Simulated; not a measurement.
# Sr2S2, HSE06: a self-consistent calculation at fixed positions

Program: an electronic-structure code (development build), plane waves with its own PAW datasets. The cell is a known structure type with other elements put in, then strained and with its atoms displaced. It was generated, and needn't be a real material.

## Input

Lengths are in Å, energies in eV and positions fractional. Keys for the starting density, mixing and convergence are left out.

```yaml
crystal:
  lattice:
    - [4.188615, -0.016066, -0.056861]
    - [-0.016066, 3.886538, -0.000207]
    - [-0.101069, -0.000368, 7.036375]
  atoms:
    - { symbol: Sr, position: [0.975606, 0.514531, 0.186339] }
    - { symbol: Sr, position: [0.524753, 0.013167, 0.814813] }
    - { symbol: S, position: [0.023159, 0.512038, 0.702724] }
    - { symbol: S, position: [0.507476, 0.993396, 0.31851] }
kpoints:
  mp_grid: { grid: [3, 3, 2], shift: [0, 0, 0] }
magnetization:
  spin_polarized: false
scf:
  occupations: { method: fermi_dirac, width: 0.1186 }
hamiltonian:
  pseudopotentials: { kind: paw }
  xc: hse06
basis:
  ecutwfc: 420
```

## Result

The hybrid ran on the mesh above. Its free energy and density were then corrected to a 4×5×3 mesh, by adding the change that a PBE run showed between the two meshes.

- Free energy: -8905.6433 eV per cell, -2226.4108 eV per atom (its zero depends on the PAW datasets)
- Valence electrons: 32
- k-points at the start of the run: 10
- Spin: not polarised

Electrons near each atom are the smooth valence density's integral over a sphere (radii in Å: Sr 1.40, S 1.32). The spheres may overlap, only waves up to 11 Å⁻¹ are summed, and the values aren't ionic charges.

| Atom | Electrons |
|---|---|
| Sr 1 | 8.02 |
| Sr 2 | 8.03 |
| S 3 | 5.31 |
| S 4 | 5.29 |

Long-wave Fourier components of the smooth valence density, as the integral over the cell of the density times exp(-iG·r), in electrons:

| h k l | d, Å | Re | Im |
|---|---|---|---|
| 0 0 1 | 7.034 | 2.61 | 0.23 |
| 1 0 0 | 4.187 | -0.03 | 1.52 |
| 0 1 0 | 3.886 | 0.01 | 0.51 |
| 1 0 -1 | 3.643 | -0.23 | 4.23 |
| 1 0 1 | 3.555 | 1.05 | -2.74 |
| 0 0 2 | 3.517 | -13.0 | 0.78 |
| 0 1 -1 | 3.402 | -1.12 | -3.64 |
| 0 1 1 | 3.401 | 0.36 | 3.43 |
| 1 -1 0 | 2.860 | -13.4 | -0.34 |
| 1 1 0 | 2.837 | -13.2 | 1.30 |
| 1 0 -2 | 2.731 | -0.13 | 7.99 |
| 1 -1 -1 | 2.667 | -0.74 | -0.18 |
| 1 0 2 | 2.657 | -0.62 | -8.98 |
| 1 1 -1 | 2.649 | -0.36 | 0.10 |

This state isn't known to be the ground state.
